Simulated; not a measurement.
# Bi2Cd2, HSE06: a self-consistent calculation at fixed positions

Program: an electronic-structure code (development build), plane waves with its own PAW datasets. The cell is a known structure type with other elements put in, then strained and with its atoms displaced. It was generated, and needn't be a real material.

## Input

Lengths are in Å, energies in eV and positions fractional. Keys for the starting density, mixing and convergence are left out.

```yaml
crystal:
  lattice:
    - [5.07315, 0.175374, -0.081564]
    - [0.175374, 5.174794, -0.00087]
    - [-0.071267, -0.00076, 4.561139]
  atoms:
    - { symbol: Bi, position: [0.007869, 0.019068, 0.976115] }
    - { symbol: Bi, position: [0.52353, 0.585356, 0.023366] }
    - { symbol: Cd, position: [0.942841, 0.53157, 0.460459] }
    - { symbol: Cd, position: [0.450714, 0.99799, 0.444136] }
kpoints:
  mp_grid: { grid: [3, 2, 3], shift: [0, 0, 0] }
magnetization:
  spin_polarized: false
scf:
  occupations: { method: gaussian, width: 0.0595 }
hamiltonian:
  pseudopotentials: { kind: paw }
  xc: hse06
basis:
  ecutwfc: 420
```

## Result

The hybrid ran on the mesh above. Its free energy and density were then corrected to a 4×4×4 mesh, by adding the change that a PBE run showed between the two meshes.

- Free energy: -41315.8240 eV per cell, -10328.9560 eV per atom (its zero depends on the PAW datasets)
- Valence electrons: 70
- k-points at the start of the run: 10
- Spin: not polarised

Electrons near each atom are the smooth valence density's integral over a sphere (radii in Å: Bi 1.40, Cd 1.40). The spheres may overlap, only waves up to 11 Å⁻¹ are summed, and the values aren't ionic charges.

| Atom | Electrons |
|---|---|
| Bi 1 | 12.72 |
| Bi 2 | 12.78 |
| Cd 3 | 18.62 |
| Cd 4 | 18.64 |

Long-wave Fourier components of the smooth valence density, as its integral over the cell times exp(-iG·r), in electrons:

| h k l | d, Å | Re | Im |
|---|---|---|---|
| 0 1 0 | 5.166 | 1.88 | 8.22 |
| 1 0 0 | 5.062 | -0.17 | 1.93 |
| 0 0 1 | 4.559 | -9.73 | -9.72 |
| 1 1 0 | 3.746 | -12.6 | -15.0 |
| 1 -1 0 | 3.498 | -9.03 | -8.02 |
| 1 0 -1 | 3.443 | -0.13 | -4.00 |
| 0 1 1 | 3.421 | 2.94 | 1.45 |
| 0 1 -1 | 3.416 | -0.27 | -0.46 |
| 1 0 1 | 3.336 | -0.11 | 4.02 |
| 1 1 -1 | 2.927 | 40.2 | -7.82 |
| 1 1 1 | 2.863 | 34.5 | 7.71 |
| 1 -1 -1 | 2.806 | 38.5 | 6.32 |
| 1 -1 1 | 2.745 | 32.5 | 20.0 |
| 0 2 0 | 2.583 | 32.6 | -11.6 |

This state isn't known to be the ground state.
